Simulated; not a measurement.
# YbSe, a composed functional: a self-consistent calculation at fixed positions

Program: an electronic-structure code (development build), plane waves with its own PAW datasets. The cell is strained, with displaced atoms. It was generated, and needn't be a real material.

## Input

Lengths are in Å, energies in eV and positions fractional. Keys for the starting density, mixing and convergence are left out.

```yaml
crystal:
  lattice:
    - [-0.001988, 2.90079, 2.900835]
    - [2.865429, 0.018037, 2.88081]
    - [2.866289, 2.881625, 0.017176]
  atoms:
    - { symbol: Yb, position: [0.145545, 0.911198, 0.962801], spin: 1.0 }
    - { symbol: Se, position: [0.505963, 0.485278, 0.497792] }
kpoints:
  mp_grid: { grid: [3, 3, 3], shift: [0, 0, 0] }
magnetization:
  spin_polarized: true
scf:
  occupations: { method: fermi_dirac }
hamiltonian:
  pseudopotentials: { kind: paw }
  xc:
    exchange: pbe
    correlation: pbe
    exx: { coeff: 0.202, omega: 0.151 }
basis:
  ecutwfc: 420
```

## Result

The hybrid ran on the mesh above. Its free energy and density were then corrected to a 5×5×5 mesh, by adding the change that a PBE run showed between the two meshes.

- Free energy: -19267.8598 eV per cell, -9633.9299 eV per atom (its zero depends on the PAW datasets)
- Valence electrons: 40
- k-points at the start of the run: 14
- Spin: collinear, with every site's spin moment under 0.01 μB

Electrons near each atom are the smooth valence density's integral over a sphere (radii in Å: Yb 1.40, Se 1.40). The spheres may overlap, only waves up to 11 Å⁻¹ are summed, and the values aren't ionic charges.

| Atom | Electrons |
|---|---|
| Yb 1 | 22.30 |
| Se 2 | 15.33 |

Long-wave Fourier components of the smooth valence density, as its integral over the cell times exp(-iG·r), in electrons:

| h k l | d, Å | Re | Im |
|---|---|---|---|
| 1 0 0 | 3.338 | -1.01 | -13.5 |
| 1 1 1 | 3.335 | 5.72 | -2.97 |
| 0 0 1 | 3.308 | 5.34 | 3.90 |
| 0 1 0 | 3.307 | 3.21 | 8.19 |
| 1 1 0 | 2.882 | 25.9 | -5.05 |
| 1 0 1 | 2.882 | 23.2 | -10.4 |
| 0 1 1 | 2.867 | 21.9 | 12.6 |
| 2 1 1 | 2.051 | 14.2 | -10.4 |
| 1 0 -1 | 2.034 | 12.9 | -11.6 |
| 1 -1 0 | 2.033 | 9.00 | -13.2 |
| 1 1 2 | 2.032 | 19.9 | 2.00 |
| 1 2 1 | 2.031 | 18.8 | 6.40 |
| 0 1 -1 | 2.025 | 19.3 | 4.49 |
| 2 1 0 | 1.744 | -3.66 | -9.91 |

This state isn't known to be the ground state.
